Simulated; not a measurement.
# ZnY, r2SCAN: a self-consistent calculation at fixed positions

Program: an electronic-structure code (development build), plane waves with its own PAW datasets. The cell is a known structure type with other elements put in, then strained and with its atoms displaced. It was generated, and needn't be a real material.

## Input

Lengths are in Å, energies in eV and positions fractional. Keys for the starting density, mixing and convergence are left out.

```yaml
crystal:
  lattice:
    - [3.857233, 0.01612, 0.117582]
    - [0.01612, 3.818096, 0.010731]
    - [0.117582, 0.010731, 3.838405]
  atoms:
    - { symbol: Zn, position: [0.946738, 0.962377, 0.972627] }
    - { symbol: "Y", position: [0.566088, 0.415624, 0.651603] }
kpoints:
  mp_grid: { grid: [5, 5, 5], shift: [0.5, 0.0, 0.0] }
magnetization:
  spin_polarized: false
scf:
  occupations: { method: methfessel_paxton, width: 0.0276 }
  lower_state_search: "off"
hamiltonian:
  pseudopotentials: { kind: paw }
  xc: r2scan
basis:
  ecutwfc: 500
```

## Result

- Free energy: -7185.2284 eV per cell, -3592.6142 eV per atom (its zero depends on the PAW datasets)
- Energy extrapolated to zero smearing: -7185.2284 eV per cell
- Valence electrons: 23
- k-points at the start of the run: 63
- Spin: not polarised

Electrons near each atom are the smooth valence density's integral over a sphere (radii in Å: Zn 1.40, Y 1.40). The spheres may overlap, only waves up to 11 Å⁻¹ are summed, and the values aren't ionic charges.

| Atom | Electrons |
|---|---|
| Zn 1 | 11.23 |
| Y 2 | 8.75 |

Long-wave Fourier components of the smooth valence density, as its integral over the cell times exp(-iG·r), in electrons:

| h k l | d, Å | Re | Im |
|---|---|---|---|
| 1 0 0 | 3.852 | 2.99 | 5.84 |
| 0 0 1 | 3.833 | 5.64 | 7.05 |
| 0 1 0 | 3.818 | 3.65 | -1.10 |
| 1 0 1 | 2.804 | 7.99 | -0.66 |
| 1 1 0 | 2.723 | 11.2 | 4.79 |
| 0 1 1 | 2.712 | 11.4 | 1.26 |
| 1 -1 0 | 2.701 | 10.5 | -2.86 |
| 0 1 -1 | 2.698 | 8.27 | 5.00 |
| 1 0 -1 | 2.638 | 11.5 | 3.52 |
| 1 1 1 | 2.271 | 2.59 | 7.45 |
| 1 -1 1 | 2.249 | 7.73 | 5.38 |
| 1 1 -1 | 2.172 | 4.54 | -0.38 |
| 1 -1 -1 | 2.168 | 3.31 | -0.51 |
| 2 0 0 | 1.926 | 6.61 | 1.86 |

This state isn't known to be the ground state.
